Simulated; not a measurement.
# ZrPr2, r2SCAN: a self-consistent calculation at fixed positions

Program: an electronic-structure code (development build), plane waves with its own PAW datasets. The cell is a known structure type with other elements put in, at an estimated volume. It was generated, and needn't be a real material.

## Input

Lengths are in Å, energies in eV and positions fractional. Keys for the starting density, mixing and convergence are left out.

```yaml
crystal:
  lattice:
    - [-2.444163, 2.444163, 3.090719]
    - [2.444163, -2.444163, 3.090719]
    - [2.444163, 2.444163, -3.090719]
  atoms:
    - { symbol: Zr, position: [0.0, 0.0, 0.0] }
    - { symbol: Pr, position: [0.75, 0.25, 0.5] }
    - { symbol: Pr, position: [0.25, 0.75, 0.5] }
kpoints:
  mp_grid: { grid: [5, 5, 5], shift: [0.0, 0.0, 0.0] }
magnetization:
  spin_polarized: false
scf:
  occupations: { method: cold, width: 0.0314 }
hamiltonian:
  pseudopotentials: { kind: paw }
  xc: r2scan
basis:
  ecutwfc: 500
```

## Result

- Free energy: -18087.2145 eV per cell, -6029.0715 eV per atom (its zero depends on the PAW datasets)
- Energy extrapolated to zero smearing: -18087.2152 eV per cell
- Valence electrons: 38
- k-points at the start of the run: 63 (the crystal's symmetry wasn't imposed)
- Spin: not polarised

Electrons near each atom are the smooth valence density's integral over a sphere (radii in Å: Zr 1.40, Pr 1.40). The spheres may overlap, only waves up to 11 Å⁻¹ are summed, and the values aren't ionic charges.

| Atom | Electrons |
|---|---|
| Zr 1 | 10.64 |
| Pr 2 | 10.84 |
| Pr 3 | 10.84 |

Long-wave Fourier components of the smooth valence density, as its integral over the cell times exp(-iG·r), in electrons:

| h k l | d, Å | Re | Im |
|---|---|---|---|
| 0 1 0 | 3.834 | 7.65 | 0.00 |
| 0 1 -1 | 3.834 | 7.65 | 0.00 |
| 1 0 0 | 3.834 | 7.65 | 0.00 |
| 1 0 -1 | 3.834 | 7.65 | 0.00 |
| 0 0 1 | 3.457 | -6.43 | 0.00 |
| 1 -1 0 | 3.457 | -6.43 | 0.00 |
| 1 1 -1 | 3.091 | -5.26 | -0.01 |
| 1 -1 1 | 2.444 | 12.3 | 0.00 |
| 1 -1 -1 | 2.444 | 12.3 | 0.00 |
| 0 2 -1 | 2.304 | 10.9 | 0.00 |
| 1 1 0 | 2.304 | 10.9 | 0.00 |
| 1 1 -2 | 2.304 | 10.9 | 0.00 |
| 2 0 -1 | 2.304 | 10.9 | 0.00 |
| 0 1 1 | 2.061 | 3.22 | 0.01 |

This state isn't known to be the ground state.
